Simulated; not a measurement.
# O4I2Na2, HSE06: a self-consistent calculation at fixed positions

Program: an electronic-structure code (development build), plane waves with its own PAW datasets. The cell is a known structure type with other elements put in, at an estimated volume. It was generated, and needn't be a real material.

## Input

Lengths are in Å, energies in eV and positions fractional. Keys for the starting density, mixing and convergence are left out.

```yaml
crystal:
  lattice:
    - [0.0, 5.039185, 0.0]
    - [5.039185, 0.0, 0.0]
    - [2.519593, 2.519593, -5.686667]
  atoms:
    - { symbol: O, position: [0.219, 0.219, 0.562] }
    - { symbol: O, position: [0.969, 0.469, 0.062] }
    - { symbol: O, position: [0.531, 0.031, 0.938] }
    - { symbol: O, position: [0.781, 0.781, 0.438] }
    - { symbol: I, position: [0.0, 0.0, 0.0] }
    - { symbol: I, position: [0.75, 0.25, 0.5] }
    - { symbol: Na, position: [0.5, 0.5, 0.0] }
    - { symbol: Na, position: [0.25, 0.75, 0.5] }
kpoints:
  mp_grid: { grid: [2, 2, 2], shift: [0, 0, 0] }
magnetization:
  spin_polarized: false
scf:
  occupations: { method: gaussian, width: 0.0464 }
hamiltonian:
  pseudopotentials: { kind: paw }
  xc: hse06
basis:
  ecutwfc: 420
```

## Result

The hybrid ran on the mesh above. Its free energy and density were then corrected to a 4×4×3 mesh, by adding the change that a PBE run showed between the two meshes.

- Free energy: -20266.7667 eV per cell, -2533.3458 eV per atom (its zero depends on the PAW datasets)
- Valence electrons: 76
- k-points at the start of the run: 4
- Spin: not polarised

Electrons near each atom are the smooth valence density's integral over a sphere (radii in Å: O 0.95, I 1.40, Na 1.40). The spheres may overlap, only waves up to 11 Å⁻¹ are summed, and the values aren't ionic charges.

| Atom | Electrons |
|---|---|
| O 1 | 5.43 |
| O 2 | 5.43 |
| O 3 | 5.43 |
| O 4 | 5.43 |
| I 5 | 14.68 |
| I 6 | 14.68 |
| Na 7 | 8.20 |
| Na 8 | 8.20 |

Long-wave Fourier components of the smooth valence density, as its integral over the cell times exp(-iG·r), in electrons:

| h k l | d, Å | Re | Im |
|---|---|---|---|
| 0 1 0 | 4.607 | 7.52 | -7.52 |
| 1 0 0 | 4.607 | 7.52 | 7.52 |
| 0 1 1 | 4.607 | 7.52 | 7.52 |
| 1 0 1 | 4.607 | 7.52 | -7.52 |
| 0 1 -1 | 3.030 | -1.64 | -1.64 |
| 1 0 -1 | 3.030 | -1.64 | 1.64 |
| 0 1 2 | 3.030 | -1.65 | 1.65 |
| 1 0 2 | 3.030 | -1.65 | -1.65 |
| 1 1 0 | 3.019 | 16.7 | 0.00 |
| 1 1 2 | 3.019 | 16.7 | 0.00 |
| 1 -1 1 | 3.019 | 16.7 | 0.00 |
| 1 -1 -1 | 3.019 | 16.7 | 0.00 |
| 0 0 2 | 2.843 | 44.7 | 0.00 |
| 0 2 1 | 2.520 | 44.5 | 0.00 |

This state isn't known to be the ground state.
